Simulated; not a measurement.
# Os2O2, a composed functional: a self-consistent calculation at fixed positions

Program: an electronic-structure code (development build), plane waves with its own PAW datasets. The cell is a known structure type with other elements put in, at an estimated volume. It was generated, and needn't be a real material.

## Input

Lengths are in Å, energies in eV and positions fractional. Keys for the starting density, mixing and convergence are left out.

```yaml
crystal:
  lattice:
    - [2.39123662, 1.77915122, 0.0]
    - [2.39123662, -1.77915122, 0.0]
    - [0.77998113, 0.0, -5.18030235]
  atoms:
    - { symbol: Os, position: [0.5, 0.0, 0.0] }
    - { symbol: Os, position: [0.0, 0.5, 0.5] }
    - { symbol: O, position: [0.4517, 0.5483, 0.75] }
    - { symbol: O, position: [0.5483, 0.4517, 0.25] }
kpoints:
  mp_grid: { grid: [6, 6, 4], shift: [0.5, 0.5, 0.5] }
magnetization:
  spin_polarized: false
scf:
  occupations: { method: fermi_dirac, width: 0.0502 }
  lower_state_search: "off"
hamiltonian:
  pseudopotentials: { kind: paw }
  xc: { exchange: slater, correlation: none }
basis:
  ecutwfc: 420
```

## Result

- Free energy: -22879.5224 eV per cell, -5719.8806 eV per atom (its zero depends on the PAW datasets)
- Energy extrapolated to zero smearing: -22879.4979 eV per cell
- Valence electrons: 44
- k-points at the start of the run: 42
- Spin: not polarised

Electrons near each atom are the smooth valence density's integral over a sphere (radii in Å: Os 1.40, O 0.95). The spheres may overlap, only waves up to 11 Å⁻¹ are summed, and the values aren't ionic charges.

| Atom | Electrons |
|---|---|
| Os 1 | 15.28 |
| Os 2 | 15.28 |
| O 3 | 5.89 |
| O 4 | 5.89 |

Long-wave Fourier components of the smooth valence density, as its integral over the cell times exp(-iG·r), in electrons:

| h k l | d, Å | Re | Im |
|---|---|---|---|
| 0 1 0 | 2.843 | -7.76 | 0.00 |
| 1 0 0 | 2.843 | -7.76 | 0.00 |
| 0 1 1 | 2.592 | 12.9 | 0.00 |
| 1 0 1 | 2.592 | -12.9 | 0.00 |
| 0 0 2 | 2.590 | 7.59 | 0.00 |
| 0 1 -1 | 2.404 | 15.9 | 0.00 |
| 1 0 -1 | 2.404 | -15.9 | 0.00 |
| 1 1 0 | 2.365 | -6.33 | 0.00 |
| 0 1 2 | 2.006 | 5.71 | 0.00 |
| 1 0 2 | 2.006 | 5.71 | 0.00 |
| 1 1 2 | 1.892 | -14.9 | 0.00 |
| 0 1 -2 | 1.835 | 5.06 | 0.00 |
| 1 0 -2 | 1.835 | 5.06 | 0.00 |
| 1 -1 0 | 1.779 | -3.84 | 0.00 |

This state isn't known to be the ground state.
